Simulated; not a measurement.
# K2O2Ni, ωPBEh: a self-consistent calculation at fixed positions

Program: an electronic-structure code (development build), plane waves with its own PAW datasets. The cell is a known structure type with other elements put in, then strained and with its atoms displaced. It was generated, and needn't be a real material.

## Input

Lengths are in Å, energies in eV and positions fractional. Keys for the starting density, mixing and convergence are left out.

```yaml
crystal:
  lattice:
    - [-0.045608, 4.1695, -0.023854]
    - [4.015511, -0.045608, 0.001192]
    - [1.983071, 2.099582, -6.27421]
  atoms:
    - { symbol: K, position: [0.344994, 0.334081, 0.313401] }
    - { symbol: K, position: [0.66086, 0.655163, 0.684705] }
    - { symbol: O, position: [0.132771, 0.123932, 0.742005] }
    - { symbol: O, position: [0.877199, 0.874168, 0.249416] }
    - { symbol: Ni, position: [0.004469, 0.999544, 0.999511], spin: 2.0 }
kpoints:
  mp_grid: { grid: [3, 3, 2], shift: [0, 0, 0] }
magnetization:
  spin_polarized: true
scf:
  occupations: { method: cold, width: 0.1273 }
hamiltonian:
  pseudopotentials: { kind: paw }
  xc: wpbeh
basis:
  ecutwfc: 420
```

## Result

The hybrid ran on the mesh above. Its free energy and density were then corrected to a 5×5×3 mesh, by adding the change that a PBE run showed between the two meshes.

- Free energy: -10053.2418 eV per cell, -2010.6484 eV per atom (its zero depends on the PAW datasets)
- Valence electrons: 48
- k-points at the start of the run: 10
- Spin: collinear
- Total spin moment of the cell: about 2.0 μB

Electrons near each atom are the smooth valence density's integral over a sphere (radii in Å: K 1.40, O 0.95, Ni 1.38). The spheres may overlap, only waves up to 11 Å⁻¹ are summed, and the values aren't ionic charges. The spin moments are the program's own, from other spheres that don't overlap.

| Atom | Electrons | Spin moment, μB |
|---|---|---|
| K 1 | 7.84 | 0.00 |
| K 2 | 7.83 | 0.00 |
| O 3 | 5.77 | 0.24 |
| O 4 | 5.83 | 0.25 |
| Ni 5 | 19.46 | 1.33 |

Long-wave Fourier components of the smooth valence density, as its integral over the cell times exp(-iG·r), in electrons:

| h k l | d, Å | Re | Im |
|---|---|---|---|
| 0 0 1 | 6.263 | 10.4 | 0.03 |
| 1 0 1 | 3.969 | 15.5 | -0.32 |
| 1 0 0 | 3.941 | 15.5 | -0.53 |
| 0 1 0 | 3.824 | 15.7 | -0.14 |
| 0 1 1 | 3.823 | 15.1 | 0.05 |
| 0 0 2 | 3.131 | -2.95 | -0.53 |
| 1 0 2 | 2.967 | 16.6 | -0.51 |
| 1 0 -1 | 2.933 | 16.5 | -0.27 |
| 1 -1 0 | 2.924 | 32.0 | -1.26 |
| 0 1 -1 | 2.894 | 16.5 | 0.40 |
| 0 1 2 | 2.893 | 16.2 | 0.16 |
| 1 1 1 | 2.860 | 31.5 | -0.07 |
| 1 -1 1 | 2.659 | 8.77 | -0.18 |
| 1 -1 -1 | 2.641 | 8.72 | -0.20 |

This state isn't known to be the ground state.
